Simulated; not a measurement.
# N2C2H8, r2SCAN: a self-consistent calculation at fixed positions

Program: an electronic-structure code (development build), plane waves with its own PAW datasets. The system is an isolated atom, molecule or cluster in a periodic box.

## Input

Lengths are in Å, energies in eV and positions fractional. Keys for the starting density, mixing and convergence are left out.

```yaml
crystal:
  lattice:
    - [10.447368, 0.0, 0.0]
    - [0.0, 11.357144, 0.0]
    - [0.0, 0.0, 11.779827]
  atoms:
    - { symbol: "N", position: [0.547421307, 0.4744444, 0.496233639] }
    - { symbol: C, position: [0.473709415, 0.570755558, 0.506210167] }
    - { symbol: "N", position: [0.455536822, 0.612074807, 0.622075424] }
    - { symbol: C, position: [0.557627137, 0.425828517, 0.378399564] }
    - { symbol: H, position: [0.495813894, 0.394087094, 0.539833178] }
    - { symbol: H, position: [0.377391978, 0.550513143, 0.463036859] }
    - { symbol: H, position: [0.510010012, 0.652839394, 0.448912758] }
    - { symbol: H, position: [0.414692216, 0.540776755, 0.665296186] }
    - { symbol: H, position: [0.539724469, 0.623089808, 0.66144837] }
    - { symbol: H, position: [0.622608022, 0.347160606, 0.373128856] }
    - { symbol: H, position: [0.608706942, 0.494646343, 0.334703814] }
    - { symbol: H, position: [0.475723618, 0.406181885, 0.351605101] }
kpoints:
  mp_grid: { grid: [1, 1, 1], shift: [0.0, 0.0, 0.0] }
magnetization:
  spin_polarized: false
scf:
  occupations: { method: fermi_dirac, width: 0.0212 }
  lower_state_search: "off"
hamiltonian:
  pseudopotentials: { kind: paw }
  xc: r2scan
basis:
  ecutwfc: 500
```

## Result

- Free energy: -1400.3738 eV per cell, -116.6978 eV per atom (its zero depends on the PAW datasets)
- Energy extrapolated to zero smearing: -1400.3738 eV per cell
- Valence electrons: 26
- k-points at the start of the run: 1
- Spin: not polarised

Electrons near each atom are the smooth valence density's integral over a sphere (radii in Å: N 1.02, C 1.06, H 0.66). The spheres may overlap, only waves up to 11 Å⁻¹ are summed, and the values aren't ionic charges.

| Atom | Electrons |
|---|---|
| N 1 | 5.49 |
| C 2 | 4.91 |
| N 3 | 5.48 |
| C 4 | 4.81 |
| H 5 | 0.75 |
| H 6 | 0.84 |
| H 7 | 0.76 |
| H 8 | 0.92 |
| H 9 | 1.00 |
| H 10 | 0.84 |
| H 11 | 0.90 |
| H 12 | 1.11 |

Long-wave Fourier components of the smooth valence density, as its integral over the cell times exp(-iG·r), in electrons:

| h k l | d, Å | Re | Im |
|---|---|---|---|
| 0 0 1 | 11.780 | -20.6 | -0.13 |
| 0 1 0 | 11.357 | -21.6 | 2.50 |
| 1 0 0 | 10.447 | -23.3 | 1.06 |
| 0 1 1 | 8.176 | 12.5 | -1.56 |
| 0 1 -1 | 8.176 | 22.0 | -2.46 |
| 1 0 1 | 7.816 | 21.4 | -0.97 |
| 1 0 -1 | 7.816 | 15.8 | -0.57 |
| 1 1 0 | 7.689 | 22.0 | -3.50 |
| 1 -1 0 | 7.689 | 16.7 | 1.43 |
| 1 1 1 | 6.439 | -15.6 | 2.47 |
| 1 1 -1 | 6.439 | -19.5 | 3.00 |
| 1 -1 1 | 6.439 | -20.0 | -1.25 |
| 1 -1 -1 | 6.439 | -7.09 | -1.12 |
| 0 0 2 | 5.890 | 9.10 | 0.23 |

This state isn't known to be the ground state.
